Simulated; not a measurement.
# RhAs, a composed functional: a self-consistent calculation at fixed positions

Program: an electronic-structure code (development build), plane waves with its own PAW datasets. The cell is a known structure type with other elements put in, at an estimated volume. It was generated, and needn't be a real material.

## Input

Lengths are in Å, energies in eV and positions fractional. Keys for the starting density, mixing and convergence are left out.

```yaml
crystal:
  lattice:
    - [0.0, 2.617827, 2.617827]
    - [2.617827, 0.0, 2.617827]
    - [2.617827, 2.617827, 0.0]
  atoms:
    - { symbol: Rh, position: [0.0, 0.0, 0.0] }
    - { symbol: As, position: [0.25, 0.25, 0.25] }
kpoints:
  mp_grid: { grid: [4, 4, 4], shift: [0, 0, 0] }
magnetization:
  spin_polarized: false
scf:
  occupations: { method: fermi_dirac }
hamiltonian:
  pseudopotentials: { kind: paw }
  xc: { exchange: pbesol, correlation: pbesol, exx: { coeff: 0.32 } }
basis:
  ecutwfc: 420
```

## Result

The hybrid ran on the mesh above. Its free energy and density were then corrected to a 6×6×6 mesh, by adding the change that a PBEsol run showed between the two meshes.

- Free energy: -11194.1117 eV per cell, -5597.0558 eV per atom (its zero depends on the PAW datasets)
- Valence electrons: 32
- k-points at the start of the run: 8
- Spin: not polarised

Electrons near each atom are the smooth valence density's integral over a sphere (radii in Å: Rh 1.40, As 1.40). The spheres may overlap, only waves up to 11 Å⁻¹ are summed, and the values aren't ionic charges.

| Atom | Electrons |
|---|---|
| Rh 1 | 16.83 |
| As 2 | 14.83 |

Long-wave Fourier components of the smooth valence density, as the integral over the cell of the density times exp(-iG·r), in electrons:

| h k l | d, Å | Re | Im |
|---|---|---|---|
| 0 0 1 | 3.023 | 10.8 | -10.0 |
| 0 1 0 | 3.023 | 10.8 | -10.0 |
| 1 0 0 | 3.023 | 10.8 | -10.0 |
| 1 1 1 | 3.023 | 10.8 | 10.0 |
| 0 1 1 | 2.618 | 0.36 | 0.00 |
| 1 0 1 | 2.618 | 0.36 | 0.00 |
| 1 1 0 | 2.618 | 0.36 | 0.00 |
| 0 1 -1 | 1.851 | 12.5 | 0.00 |
| 1 0 -1 | 1.851 | 12.5 | 0.00 |
| 1 1 2 | 1.851 | 12.5 | 0.00 |
| 1 2 1 | 1.851 | 12.5 | 0.00 |
| 1 -1 0 | 1.851 | 12.5 | 0.00 |
| 2 1 1 | 1.851 | 12.5 | 0.00 |
| 0 1 2 | 1.579 | 4.22 | 5.40 |

This state isn't known to be the ground state.
